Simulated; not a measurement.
# Tl4S4, r2SCAN: a self-consistent calculation at fixed positions

Program: an electronic-structure code (development build), plane waves with its own PAW datasets. The cell is a known structure type with other elements put in, then strained and with its atoms displaced. It was generated, and needn't be a real material.

## Input

Lengths are in Å, energies in eV and positions fractional. Keys for the starting density, mixing and convergence are left out.

```yaml
crystal:
  lattice:
    - [-3.594986, 4.00895, 3.273319]
    - [3.787187, -3.940723, 3.415359]
    - [3.623994, 3.969731, -3.195151]
  atoms:
    - { symbol: Tl, position: [0.268978, 0.293403, 0.044583] }
    - { symbol: Tl, position: [0.723479, 0.719993, 0.966709] }
    - { symbol: Tl, position: [0.726115, 0.267461, 0.524083] }
    - { symbol: Tl, position: [0.278457, 0.796289, 0.506441] }
    - { symbol: S, position: [0.652724, 0.132166, 0.820879] }
    - { symbol: S, position: [0.176004, 0.338028, 0.516879] }
    - { symbol: S, position: [0.328662, 0.825142, 0.122206] }
    - { symbol: S, position: [0.80605, 0.700021, 0.47136] }
kpoints:
  mp_grid: { grid: [4, 4, 4], shift: [0.5, 0.0, 0.0] }
magnetization:
  spin_polarized: false
scf:
  occupations: { method: fermi_dirac }
  lower_state_search: "off"
hamiltonian:
  pseudopotentials: { kind: paw }
  xc: r2scan
basis:
  ecutwfc: 500
```

## Result

- Free energy: -49458.5817 eV per cell, -6182.3227 eV per atom (its zero depends on the PAW datasets)
- Energy extrapolated to zero smearing: -49458.5787 eV per cell
- Valence electrons: 76
- k-points at the start of the run: 32
- Spin: not polarised

Electrons near each atom are the smooth valence density's integral over a sphere (radii in Å: Tl 1.40, S 1.32). The spheres may overlap, only waves up to 11 Å⁻¹ are summed, and the values aren't ionic charges.

| Atom | Electrons |
|---|---|
| Tl 1 | 11.19 |
| Tl 2 | 11.19 |
| Tl 3 | 11.35 |
| Tl 4 | 11.44 |
| S 5 | 5.53 |
| S 6 | 5.20 |
| S 7 | 5.24 |
| S 8 | 5.17 |

Long-wave Fourier components of the smooth valence density, as its integral over the cell times exp(-iG·r), in electrons:

| h k l | d, Å | Re | Im |
|---|---|---|---|
| 0 0 1 | 5.444 | -4.34 | 1.86 |
| 1 -1 0 | 5.408 | -2.74 | -0.65 |
| 1 0 0 | 5.171 | -7.32 | -0.15 |
| 0 1 0 | 5.109 | -1.52 | 1.01 |
| 0 1 -1 | 5.072 | -3.06 | 0.07 |
| 1 0 -1 | 4.821 | 4.94 | -0.06 |
| 1 -1 1 | 3.989 | 24.4 | 0.38 |
| 1 -1 -1 | 3.701 | 24.1 | 6.46 |
| 1 1 -1 | 3.340 | -17.2 | 0.94 |
| 1 0 1 | 3.174 | -11.1 | -1.63 |
| 1 -2 1 | 3.114 | 6.43 | 1.82 |
| 2 -1 0 | 3.088 | 10.4 | 1.65 |
| 0 1 1 | 3.083 | 1.27 | 2.12 |
| 0 1 -2 | 3.058 | 0.38 | 1.41 |

This state isn't known to be the ground state.
